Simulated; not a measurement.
# As11Ag3, a composed functional: a self-consistent calculation at fixed positions

Program: an electronic-structure code (development build), plane waves with its own PAW datasets. The cell is a known structure type with other elements put in, at an estimated volume. It was generated, and needn't be a real material.

## Input

Lengths are in Å, energies in eV and positions fractional. Keys for the starting density, mixing and convergence are left out.

```yaml
crystal:
  lattice:
    - [6.739605, 3.917049, 0.0]
    - [6.739605, -3.917049, 0.0]
    - [3.307223, 0.0, -6.005876]
  atoms:
    - { symbol: As, position: [0.7336, 0.2278, 0.5304] }
    - { symbol: As, position: [0.2278, 0.7336, 0.5304] }
    - { symbol: As, position: [0.3906, 0.9446, 0.2718] }
    - { symbol: As, position: [0.9446, 0.3906, 0.2718] }
    - { symbol: Ag, position: [0.7096, 0.7096, 0.0227] }
    - { symbol: As, position: [0.1888, 0.1888, 0.0452] }
    - { symbol: As, position: [0.646, 0.1926, 0.2673] }
    - { symbol: As, position: [0.1926, 0.646, 0.2673] }
    - { symbol: Ag, position: [0.4108, 0.4108, 0.8044] }
    - { symbol: Ag, position: [0.0, 0.0, 0.0] }
    - { symbol: As, position: [0.3867, 0.0859, 0.5074] }
    - { symbol: As, position: [0.0859, 0.3867, 0.5074] }
    - { symbol: As, position: [0.5085, 0.5085, 0.051] }
    - { symbol: As, position: [0.9185, 0.9185, 0.7233] }
kpoints:
  mp_grid: { grid: [3, 3, 3], shift: [0.0, 0.0, 0.5] }
magnetization:
  spin_polarized: false
scf:
  occupations: { method: cold, width: 0.1506 }
  lower_state_search: "off"
hamiltonian:
  pseudopotentials: { kind: paw }
  xc: { exchange: { rpw86: 0.84, pbe: 0.16 }, correlation: lyp }
basis:
  ecutwfc: 420
```

## Result

- Free energy: -76590.5249 eV per cell, -5470.7518 eV per atom (its zero depends on the PAW datasets)
- Energy extrapolated to zero smearing: -76590.5249 eV per cell
- Valence electrons: 222
- k-points at the start of the run: 10
- Spin: not polarised

Electrons near each atom are the smooth valence density's integral over a sphere (radii in Å: As 1.40, Ag 1.40). The spheres may overlap, only waves up to 11 Å⁻¹ are summed, and the values aren't ionic charges.

| Atom | Electrons |
|---|---|
| As 1 | 14.52 |
| As 2 | 14.52 |
| As 3 | 14.54 |
| As 4 | 14.54 |
| Ag 5 | 18.12 |
| As 6 | 14.40 |
| As 7 | 14.51 |
| As 8 | 14.51 |
| Ag 9 | 18.17 |
| Ag 10 | 18.07 |
| As 11 | 14.38 |
| As 12 | 14.38 |
| As 13 | 14.43 |
| As 14 | 14.43 |

Long-wave Fourier components of the smooth valence density, as its integral over the cell times exp(-iG·r), in electrons:

| h k l | d, Å | Re | Im |
|---|---|---|---|
| 0 1 0 | 6.528 | 2.33 | -19.3 |
| 1 0 0 | 6.528 | 2.33 | -19.3 |
| 0 0 1 | 6.006 | 3.55 | -27.6 |
| 1 1 0 | 5.904 | 20.1 | 9.22 |
| 1 1 1 | 5.851 | -22.7 | 1.31 |
| 0 1 1 | 5.158 | -7.15 | 19.0 |
| 1 0 1 | 5.158 | -7.15 | 19.0 |
| 0 1 -1 | 3.929 | 0.28 | 12.7 |
| 1 0 -1 | 3.929 | 0.28 | 12.7 |
| 1 -1 0 | 3.917 | 4.77 | 0.00 |
| 1 2 1 | 3.842 | 6.66 | -13.0 |
| 2 1 1 | 3.842 | 6.66 | -13.0 |
| 1 2 0 | 3.517 | -2.26 | 2.74 |
| 2 1 0 | 3.517 | -2.26 | 2.74 |

This state isn't known to be the ground state.
